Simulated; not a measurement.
# Rh5Y, PBEsol: a self-consistent calculation at fixed positions

Program: an electronic-structure code (development build), plane waves with its own PAW datasets. The cell matches entry 1523668 of the Crystallography Open Database, at 0.978 times its volume per atom.

## Input

Lengths are in Å, energies in eV and positions fractional. Keys for the starting density, mixing and convergence are left out.

```yaml
crystal:
  lattice:
    - [5.10230772, 0.0, 0.0]
    - [-2.55115386, 4.41873148, 0.0]
    - [0.0, 0.0, 4.26168242]
  atoms:
    - { symbol: Rh, position: [0.3333, 0.6667, 0.0] }
    - { symbol: Rh, position: [0.6666, 0.3333, 0.0] }
    - { symbol: "Y", position: [0.0, 0.0, 0.0] }
    - { symbol: Rh, position: [0.5, 0.0, 0.5] }
    - { symbol: Rh, position: [0.5, 0.5, 0.5] }
    - { symbol: Rh, position: [0.0, 0.5, 0.5] }
kpoints:
  mp_grid: { grid: [4, 4, 4], shift: [0.0, 0.0, 0.5] }
magnetization:
  spin_polarized: false
scf:
  occupations: { method: fermi_dirac, width: 0.038 }
  lower_state_search: "off"
hamiltonian:
  pseudopotentials: { kind: paw }
  xc: pbesol
basis:
  ecutwfc: 420
```

## Result

- Free energy: -35490.3027 eV per cell, -5915.0505 eV per atom (its zero depends on the PAW datasets)
- Energy extrapolated to zero smearing: -35490.2874 eV per cell
- Valence electrons: 96
- k-points at the start of the run: 14
- Spin: not polarised

Electrons near each atom are the smooth valence density's integral over a sphere (radii in Å: Rh 1.40, Y 1.40). The spheres may overlap, only waves up to 11 Å⁻¹ are summed, and the values aren't ionic charges.

| Atom | Electrons |
|---|---|
| Rh 1 | 16.53 |
| Rh 2 | 16.53 |
| Y 3 | 8.89 |
| Rh 4 | 16.57 |
| Rh 5 | 16.57 |
| Rh 6 | 16.57 |

Long-wave Fourier components of the smooth valence density, as its integral over the cell times exp(-iG·r), in electrons:

| h k l | d, Å | Re | Im |
|---|---|---|---|
| 0 1 0 | 4.419 | -19.6 | 0.00 |
| 1 0 0 | 4.419 | -19.7 | 0.00 |
| 1 -1 0 | 4.419 | -19.7 | 0.00 |
| 0 0 1 | 4.262 | -5.96 | 0.00 |
| 0 1 1 | 3.067 | 5.30 | 0.00 |
| 0 1 -1 | 3.067 | 5.30 | 0.00 |
| 1 0 1 | 3.067 | 5.29 | 0.00 |
| 1 0 -1 | 3.067 | 5.29 | 0.00 |
| 1 -1 1 | 3.067 | 5.29 | 0.00 |
| 1 -1 -1 | 3.067 | 5.29 | 0.00 |
| 1 1 0 | 2.551 | 13.2 | 0.01 |
| 1 -2 0 | 2.551 | 13.2 | 0.01 |
| 2 -1 0 | 2.551 | 13.2 | 0.01 |
| 0 2 0 | 2.209 | 18.7 | 0.00 |

This state isn't known to be the ground state.
